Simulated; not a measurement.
# I11PdCs4Ge4, r2SCAN: a self-consistent calculation at fixed positions

Program: an electronic-structure code (development build), plane waves with its own PAW datasets. The cell is a crystal's, with a point defect. It was generated, and needn't be a real material.

## Input

Lengths are in Å, energies in eV and positions fractional. Keys for the starting density, mixing and convergence are left out.

```yaml
crystal:
  lattice:
    - [12.47818, 2.183196, 3.403629]
    - [-8.544607, 4.898533, 7.244746]
    - [0.03053, -4.866553, 3.636624]
  atoms:
    - { symbol: I, position: [0.233915, 0.619236, 0.515185] }
    - { symbol: I, position: [0.279187, 0.12459, 0.508232] }
    - { symbol: I, position: [0.754695, 0.874931, 0.563357] }
    - { symbol: I, position: [0.732978, 0.386521, 0.502082] }
    - { symbol: Pd, position: [0.285195, 0.409663, 0.957808] }
    - { symbol: I, position: [0.229716, 0.872252, 0.036465] }
    - { symbol: I, position: [0.749561, 0.136828, 0.96823] }
    - { symbol: I, position: [0.753642, 0.623157, 0.949108] }
    - { symbol: I, position: [0.500041, 0.512652, 0.488656] }
    - { symbol: I, position: [0.51313, 0.021876, 0.509743] }
    - { symbol: I, position: [0.988949, 0.243937, 0.481407] }
    - { symbol: I, position: [0.004739, 0.753788, 0.51159] }
    - { symbol: Cs, position: [0.017647, 0.021295, 0.980494] }
    - { symbol: Cs, position: [0.991399, 0.517673, 0.019845] }
    - { symbol: Cs, position: [0.519882, 0.758677, 0.984468] }
    - { symbol: Cs, position: [0.508416, 0.294666, 0.011677] }
    - { symbol: Ge, position: [0.266404, 0.411106, 0.479009] }
    - { symbol: Ge, position: [0.276577, 0.895505, 0.575799] }
    - { symbol: Ge, position: [0.76374, 0.150431, 0.541124] }
    - { symbol: Ge, position: [0.785426, 0.659683, 0.540681] }
kpoints:
  mp_grid: { grid: [2, 2, 3], shift: [0.5, 0.5, 0.0] }
magnetization:
  spin_polarized: false
scf:
  occupations: { method: gaussian, width: 0.0104 }
  lower_state_search: "off"
hamiltonian:
  pseudopotentials: { kind: paw }
  xc: r2scan
total_charge: -1
basis:
  ecutwfc: 500
```

## Result

- Free energy: -129757.3570 eV per cell, -6487.8679 eV per atom (its zero depends on the PAW datasets)
- Energy extrapolated to zero smearing: -129757.3559 eV per cell
- Valence electrons: 298
- k-points at the start of the run: 6
- Spin: not polarised

Electrons near each atom are the smooth valence density's integral over a sphere (radii in Å: I 1.40, Pd 1.40, Cs 1.40, Ge 1.40). The spheres may overlap, only waves up to 11 Å⁻¹ are summed, and the values aren't ionic charges.

| Atom | Electrons |
|---|---|
| I 1 | 15.11 |
| I 2 | 15.10 |
| I 3 | 15.11 |
| I 4 | 15.11 |
| Pd 5 | 17.03 |
| I 6 | 15.10 |
| I 7 | 15.16 |
| I 8 | 15.20 |
| I 9 | 15.12 |
| I 10 | 15.11 |
| I 11 | 15.13 |
| I 12 | 15.17 |
| Cs 13 | 6.67 |
| Cs 14 | 6.67 |
| Cs 15 | 6.67 |
| Cs 16 | 6.68 |
| Ge 17 | 12.58 |
| Ge 18 | 12.53 |
| Ge 19 | 12.65 |
| Ge 20 | 12.79 |

Long-wave Fourier components of the smooth valence density, as its integral over the cell times exp(-iG·r), in electrons:

| h k l | d, Å | Re | Im |
|---|---|---|---|
| 1 0 0 | 11.739 | -3.58 | 2.34 |
| 0 1 0 | 10.941 | -6.79 | 2.42 |
| 1 -1 0 | 10.738 | 0.13 | -6.38 |
| 1 1 0 | 6.660 | 7.34 | 13.1 |
| 2 -1 0 | 6.523 | -4.90 | -1.38 |
| 1 -2 0 | 6.109 | -83.5 | -15.8 |
| 0 0 1 | 6.066 | -79.7 | 26.2 |
| 2 0 0 | 5.869 | -78.6 | 13.5 |
| 1 0 1 | 5.491 | -11.7 | -3.45 |
| 0 2 0 | 5.471 | 7.01 | -5.29 |
| 0 1 1 | 5.415 | -11.2 | 6.93 |
| 2 -2 0 | 5.369 | -9.55 | 4.93 |
| 1 -1 -1 | 5.293 | 6.48 | -1.88 |
| 1 0 -1 | 5.293 | 12.5 | -0.47 |

This state isn't known to be the ground state.
